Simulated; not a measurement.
# LuNi2N4, PBE: a self-consistent calculation at fixed positions

Program: an electronic-structure code (development build), plane waves with its own PAW datasets. The cell is a known structure type with other elements put in, at an estimated volume. It was generated, and needn't be a real material.

## Input

Lengths are in Å, energies in eV and positions fractional. Keys for the starting density, mixing and convergence are left out.

```yaml
crystal:
  lattice:
    - [3.485607, 0.0, 0.0]
    - [-1.742803, 3.018627, 0.0]
    - [0.0, -2.012415, 8.536901]
  atoms:
    - { symbol: Lu, position: [0.0, 0.0, 0.0] }
    - { symbol: Ni, position: [0.21518, 0.43036, 0.64554] }
    - { symbol: Ni, position: [0.78482, 0.56964, 0.35446] }
    - { symbol: "N", position: [0.1281, 0.2562, 0.3843] }
    - { symbol: "N", position: [0.8719, 0.7438, 0.6157] }
    - { symbol: "N", position: [0.2926, 0.5852, 0.8778] }
    - { symbol: "N", position: [0.7074, 0.4148, 0.1222] }
kpoints:
  mp_grid: { grid: [6, 6, 2], shift: [0.0, 0.0, 0.5] }
magnetization:
  spin_polarized: false
scf:
  occupations: { method: fermi_dirac }
  lower_state_search: "off"
hamiltonian:
  pseudopotentials: { kind: paw }
  xc: pbe
basis:
  ecutwfc: 420
```

## Result

- Free energy: -27944.8398 eV per cell, -3992.1200 eV per atom (its zero depends on the PAW datasets)
- Energy extrapolated to zero smearing: -27944.7171 eV per cell
- Valence electrons: 81
- k-points at the start of the run: 21
- Spin: not polarised

Electrons near each atom are the smooth valence density's integral over a sphere (radii in Å: Lu 1.40, Ni 1.38, N 1.02). The spheres may overlap, only waves up to 11 Å⁻¹ are summed, and the values aren't ionic charges.

| Atom | Electrons |
|---|---|
| Lu 1 | 23.21 |
| Ni 2 | 17.77 |
| Ni 3 | 17.77 |
| N 4 | 4.56 |
| N 5 | 4.56 |
| N 6 | 4.75 |
| N 7 | 4.75 |

Long-wave Fourier components of the smooth valence density, as its integral over the cell times exp(-iG·r), in electrons:

| h k l | d, Å | Re | Im |
|---|---|---|---|
| 0 0 1 | 8.537 | 2.32 | 0.00 |
| 0 0 2 | 4.269 | 13.7 | 0.00 |
| 0 1 -1 | 2.998 | 25.8 | 0.00 |
| 1 0 0 | 2.998 | 25.8 | 0.00 |
| 1 -1 0 | 2.998 | 25.8 | 0.00 |
| 0 1 0 | 2.938 | -13.2 | 0.00 |
| 1 0 -1 | 2.938 | -13.2 | 0.00 |
| 1 -1 1 | 2.938 | -13.2 | 0.00 |
| 0 0 3 | 2.846 | 40.1 | 0.00 |
| 1 0 1 | 2.730 | 29.6 | 0.00 |
| 0 1 -2 | 2.730 | 29.6 | 0.00 |
| 1 -1 -1 | 2.730 | 29.6 | 0.00 |
| 0 1 1 | 2.601 | 28.5 | 0.00 |
| 1 0 -2 | 2.601 | 28.5 | 0.00 |

This state isn't known to be the ground state.
